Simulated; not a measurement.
# GdNi5, r2SCAN: a self-consistent calculation at fixed positions

Program: an electronic-structure code (development build), plane waves with its own PAW datasets. The cell matches entry 1522365 of the Crystallography Open Database, at 0.983 times its volume per atom.

## Input

Lengths are in Å, energies in eV and positions fractional. Keys for the starting density, mixing and convergence are left out.

```yaml
crystal:
  lattice:
    - [4.87186656, 0.0, 0.0]
    - [-2.43593328, 4.21915575, 0.0]
    - [0.0, 0.0, 3.94720617]
  atoms:
    - { symbol: Gd, position: [0.0, 0.0, 0.0] }
    - { symbol: Ni, position: [0.5, 0.0, 0.5] }
    - { symbol: Ni, position: [0.5, 0.5, 0.5] }
    - { symbol: Ni, position: [0.0, 0.5, 0.5] }
    - { symbol: Ni, position: [0.3333, 0.6667, 0.0] }
    - { symbol: Ni, position: [0.6666, 0.3333, 0.0] }
kpoints:
  mp_grid: { grid: [4, 4, 5], shift: [0.0, 0.0, 0.0] }
magnetization:
  spin_polarized: false
scf:
  occupations: { method: fermi_dirac, width: 0.0187 }
  lower_state_search: standard
hamiltonian:
  pseudopotentials: { kind: paw }
  xc: r2scan
basis:
  ecutwfc: 500
```

## Result

- Free energy: -38565.6629 eV per cell, -6427.6105 eV per atom (its zero depends on the PAW datasets)
- Energy extrapolated to zero smearing: -38565.6501 eV per cell
- Valence electrons: 108
- k-points at the start of the run: 42 (the crystal's symmetry wasn't imposed)
- Spin: not polarised

Electrons near each atom are the smooth valence density's integral over a sphere (radii in Å: Gd 1.40, Ni 1.38). The spheres may overlap, only waves up to 11 Å⁻¹ are summed, and the values aren't ionic charges.

| Atom | Electrons |
|---|---|
| Gd 1 | 15.92 |
| Ni 2 | 17.98 |
| Ni 3 | 17.98 |
| Ni 4 | 17.97 |
| Ni 5 | 17.97 |
| Ni 6 | 17.97 |

Long-wave Fourier components of the smooth valence density, as its integral over the cell times exp(-iG·r), in electrons:

| h k l | d, Å | Re | Im |
|---|---|---|---|
| 1 0 0 | 4.219 | -17.7 | 0.00 |
| 1 -1 0 | 4.219 | -17.7 | 0.00 |
| 0 1 0 | 4.219 | -17.7 | 0.00 |
| 0 0 1 | 3.947 | -2.33 | 0.00 |
| 1 0 1 | 2.882 | 10.2 | 0.00 |
| 1 0 -1 | 2.882 | 10.2 | 0.00 |
| 1 -1 1 | 2.882 | 10.1 | 0.00 |
| 1 -1 -1 | 2.882 | 10.2 | 0.00 |
| 0 1 1 | 2.882 | 10.2 | 0.00 |
| 0 1 -1 | 2.882 | 10.2 | 0.00 |
| 2 -1 0 | 2.436 | 20.6 | 0.02 |
| 1 1 0 | 2.436 | 20.6 | 0.01 |
| 1 -2 0 | 2.436 | 20.6 | 0.01 |
| 2 0 0 | 2.110 | 28.9 | -0.01 |

This state isn't known to be the ground state.
